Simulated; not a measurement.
# Co2Ga6V2, a composed functional: a self-consistent calculation at fixed positions

Program: an electronic-structure code (development build), plane waves with its own PAW datasets. The cell is a known structure type with other elements put in, then strained and with its atoms displaced. It was generated, and needn't be a real material.

## Input

Lengths are in Å, energies in eV and positions fractional. Keys for the starting density, mixing and convergence are left out.

```yaml
crystal:
  lattice:
    - [3.711269, 0.012381, 0.012655]
    - [1.819896, -10.578522, 0.052675]
    - [-0.012405, 0.01574, -3.674966]
  atoms:
    - { symbol: Co, position: [0.200213, 0.594911, 0.725945] }
    - { symbol: Co, position: [0.807201, 0.415395, 0.270311] }
    - { symbol: Ga, position: [0.656226, 0.690134, 0.722303] }
    - { symbol: Ga, position: [0.325067, 0.3062, 0.237577] }
    - { symbol: V, position: [0.907808, 0.148945, 0.767922] }
    - { symbol: V, position: [0.074242, 0.857308, 0.231309] }
    - { symbol: Ga, position: [0.331103, 0.336071, 0.745588] }
    - { symbol: Ga, position: [0.711031, 0.645865, 0.239538] }
    - { symbol: Ga, position: [0.5084, 0.95505, 0.780403] }
    - { symbol: Ga, position: [0.47443, 0.044531, 0.233259] }
kpoints:
  mp_grid: { grid: [5, 2, 5], shift: [0.0, 0.5, 0.5] }
magnetization:
  spin_polarized: false
scf:
  occupations: { method: methfessel_paxton, width: 0.0563 }
  lower_state_search: "off"
hamiltonian:
  pseudopotentials: { kind: paw }
  xc:
    exchange: { pbe: { weight: 1.0, kappa: 1.151, mu: 0.2317 } }
    correlation: { pbe: { weight: 1.0, beta: 0.0561 } }
basis:
  ecutwfc: 420
```

## Result

- Free energy: -38868.5498 eV per cell, -3886.8550 eV per atom (its zero depends on the PAW datasets)
- Energy extrapolated to zero smearing: -38868.5494 eV per cell
- Valence electrons: 138
- k-points at the start of the run: 25
- Spin: not polarised

Electrons near each atom are the smooth valence density's integral over a sphere (radii in Å: Co 1.39, Ga 1.40, V 1.40). The spheres may overlap, only waves up to 11 Å⁻¹ are summed, and the values aren't ionic charges.

| Atom | Electrons |
|---|---|
| Co 1 | 16.98 |
| Co 2 | 16.86 |
| Ga 3 | 13.89 |
| Ga 4 | 13.88 |
| V 5 | 11.89 |
| V 6 | 11.87 |
| Ga 7 | 13.51 |
| Ga 8 | 13.47 |
| Ga 9 | 12.99 |
| Ga 10 | 12.98 |

Long-wave Fourier components of the smooth valence density, as its integral over the cell times exp(-iG·r), in electrons:

| h k l | d, Å | Re | Im |
|---|---|---|---|
| 0 1 0 | 10.584 | -11.7 | -0.26 |
| 0 2 0 | 5.292 | 1.43 | -1.91 |
| 0 0 1 | 3.675 | 0.75 | -0.27 |
| 1 0 0 | 3.660 | -11.9 | 0.02 |
| 1 1 0 | 3.651 | -19.8 | -0.82 |
| 0 3 0 | 3.528 | 36.0 | 4.63 |
| 0 1 -1 | 3.481 | 14.7 | -2.44 |
| 0 1 1 | 3.462 | 0.10 | -0.76 |
| 1 -1 0 | 3.294 | 1.03 | -3.56 |
| 1 2 0 | 3.276 | 5.94 | 1.89 |
| 0 2 -1 | 3.031 | -23.5 | 5.46 |
| 0 2 1 | 3.006 | 25.1 | -2.23 |
| 1 -2 0 | 2.800 | -16.5 | 2.21 |
| 1 3 0 | 2.781 | -9.61 | -4.09 |

This state isn't known to be the ground state.
